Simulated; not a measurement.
# Sn6Ge2, BLYP: a self-consistent calculation at fixed positions

Program: an electronic-structure code (development build), plane waves with its own PAW datasets. The cell is a known structure type with other elements put in, then strained and with its atoms displaced. It was generated, and needn't be a real material.

## Input

Lengths are in Å, energies in eV and positions fractional. Keys for the starting density, mixing and convergence are left out.

```yaml
crystal:
  lattice:
    - [5.538923, -0.01317, 0.015321]
    - [-0.01317, 5.553945, -0.011433]
    - [0.015321, -0.011433, 5.547747]
  atoms:
    - { symbol: Sn, position: [0.257243, 0.007375, 0.500955] }
    - { symbol: Sn, position: [0.506661, 0.726776, 0.983646] }
    - { symbol: Sn, position: [0.736008, 4.7e-05, 0.515047] }
    - { symbol: Sn, position: [0.509174, 0.248527, 0.0118] }
    - { symbol: Sn, position: [0.007082, 0.492446, 0.743734] }
    - { symbol: Sn, position: [0.007462, 0.495852, 0.232777] }
    - { symbol: Ge, position: [0.988984, 0.976595, 0.004492] }
    - { symbol: Ge, position: [0.510258, 0.496113, 0.505441] }
kpoints:
  mp_grid: { grid: [3, 3, 3], shift: [0.5, 0.0, 0.5] }
magnetization:
  spin_polarized: false
scf:
  occupations: { method: gaussian, width: 0.029 }
  lower_state_search: "off"
hamiltonian:
  pseudopotentials: { kind: paw }
  xc: blyp
basis:
  ecutwfc: 420
```

## Result

- Free energy: -44847.2936 eV per cell, -5605.9117 eV per atom (its zero depends on the PAW datasets)
- Energy extrapolated to zero smearing: -44847.2928 eV per cell
- Valence electrons: 112
- k-points at the start of the run: 14
- Spin: not polarised

Electrons near each atom are the smooth valence density's integral over a sphere (radii in Å: Sn 1.40, Ge 1.40). The spheres may overlap, only waves up to 11 Å⁻¹ are summed, and the values aren't ionic charges.

| Atom | Electrons |
|---|---|
| Sn 1 | 12.39 |
| Sn 2 | 12.37 |
| Sn 3 | 12.40 |
| Sn 4 | 12.38 |
| Sn 5 | 12.39 |
| Sn 6 | 12.39 |
| Ge 7 | 12.85 |
| Ge 8 | 12.89 |

Long-wave Fourier components of the smooth valence density, as its integral over the cell times exp(-iG·r), in electrons:

| h k l | d, Å | Re | Im |
|---|---|---|---|
| 0 1 0 | 5.554 | -1.72 | -0.02 |
| 0 0 1 | 5.548 | 0.73 | 1.63 |
| 1 0 0 | 5.539 | -1.52 | 1.70 |
| 0 1 -1 | 3.933 | 1.59 | 2.09 |
| 1 -1 0 | 3.931 | 2.54 | -0.38 |
| 1 0 1 | 3.930 | 3.42 | 0.06 |
| 0 1 1 | 3.917 | -1.31 | 2.31 |
| 1 1 0 | 3.913 | 1.71 | 2.14 |
| 1 0 -1 | 3.909 | 5.22 | 2.07 |
| 1 -1 1 | 3.218 | -1.24 | 0.23 |
| 1 1 1 | 3.199 | 3.06 | 2.67 |
| 1 -1 -1 | 3.197 | 3.60 | -0.10 |
| 1 1 -1 | 3.196 | 0.98 | 2.65 |
| 0 2 0 | 2.777 | 33.7 | 1.22 |

This state isn't known to be the ground state.
